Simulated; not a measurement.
# S4Dy4F4, PBE with on-site exact exchange: a self-consistent calculation at fixed positions

Program: an electronic-structure code (development build), plane waves with its own PAW datasets. The cell is a known structure type with other elements put in, at an estimated volume. It was generated, and needn't be a real material.

## Input

Lengths are in Å, energies in eV and positions fractional. Keys for the starting density, mixing and convergence are left out.

```yaml
crystal:
  lattice:
    - [3.88327111, 0.0, 6.75663697]
    - [0.0, 3.88327111, 0.0]
    - [3.88327111, 0.0, -6.75663697]
  atoms:
    - { symbol: S, position: [0.44965, 0.25, 0.80035] }
    - { symbol: S, position: [0.94965, 0.25, 0.30035] }
    - { symbol: S, position: [0.05035, 0.75, 0.69965] }
    - { symbol: S, position: [0.55035, 0.75, 0.19965] }
    - { symbol: Dy, position: [0.239605, 0.25, 0.010395], spin: 5.0 }
    - { symbol: Dy, position: [0.739605, 0.25, 0.510395], spin: 5.0 }
    - { symbol: Dy, position: [0.260395, 0.75, 0.489605], spin: 5.0 }
    - { symbol: Dy, position: [0.760395, 0.75, 0.989605], spin: 5.0 }
    - { symbol: F, position: [0.375, 0.25, 0.375] }
    - { symbol: F, position: [0.875, 0.25, 0.875] }
    - { symbol: F, position: [0.125, 0.75, 0.125] }
    - { symbol: F, position: [0.625, 0.75, 0.625] }
kpoints:
  mp_grid: { grid: [3, 5, 3], shift: [0.5, 0.0, 0.5] }
magnetization:
  spin_polarized: true
scf:
  occupations: { method: fermi_dirac }
hamiltonian:
  pseudopotentials: { kind: paw }
  xc: pbe
  hubbard:
    projectors: all-electron-ortho-atomic
    sites: [{ species: Dy, l: f, exx: { coeff: 0.25 } }]
basis:
  ecutwfc: 420
```

## Result

- Free energy: -49216.9578 eV per cell, -4101.4132 eV per atom (its zero depends on the PAW datasets)
- Energy extrapolated to zero smearing: -49216.9578 eV per cell
- Valence electrons: 132
- k-points at the start of the run: 23 (the crystal's symmetry wasn't imposed)
- Spin: collinear
- Total spin moment of the cell: about 20.0 μB

Electrons near each atom are the smooth valence density's integral over a sphere (radii in Å: S 1.32, Dy 1.40, F 0.96). The spheres may overlap, only waves up to 11 Å⁻¹ are summed, and the values aren't ionic charges. The spin moments are the program's own, from other spheres that don't overlap.

| Atom | Electrons | Spin moment, μB |
|---|---|---|
| S 1 | 5.42 | -0.04 |
| S 2 | 5.42 | -0.04 |
| S 3 | 5.42 | -0.04 |
| S 4 | 5.42 | -0.04 |
| Dy 5 | 17.57 | 4.98 |
| Dy 6 | 17.57 | 4.98 |
| Dy 7 | 17.57 | 4.98 |
| Dy 8 | 17.57 | 4.98 |
| F 9 | 6.72 | -0.01 |
| F 10 | 6.72 | -0.01 |
| F 11 | 6.72 | -0.01 |
| F 12 | 6.72 | -0.01 |

Long-wave Fourier components of the smooth valence density, as its integral over the cell times exp(-iG·r), in electrons:

| h k l | d, Å | Re | Im |
|---|---|---|---|
| 1 0 -1 | 6.757 | 23.5 | 0.00 |
| 2 0 -2 | 3.378 | -32.9 | 0.00 |
| 0 0 2 | 3.367 | 42.8 | 0.00 |
| 1 1 -1 | 3.367 | -42.8 | 0.00 |
| 1 -1 -1 | 3.367 | 42.8 | 0.00 |
| 2 0 0 | 3.367 | -42.8 | 0.00 |
| 1 1 1 | 2.746 | -34.8 | 0.00 |
| 1 -1 1 | 2.746 | 34.8 | 0.00 |
| 1 0 -3 | 2.549 | 18.5 | 0.00 |
| 2 1 -2 | 2.549 | -18.6 | 0.00 |
| 2 -1 -2 | 2.549 | 18.6 | 0.00 |
| 3 0 -1 | 2.549 | -18.5 | 0.00 |
| 0 1 2 | 2.544 | 18.6 | 0.00 |
| 0 1 -2 | 2.544 | -18.6 | 0.00 |

This state isn't known to be the ground state. An open f shell has many self-consistent states, and a run often ends in a higher one.
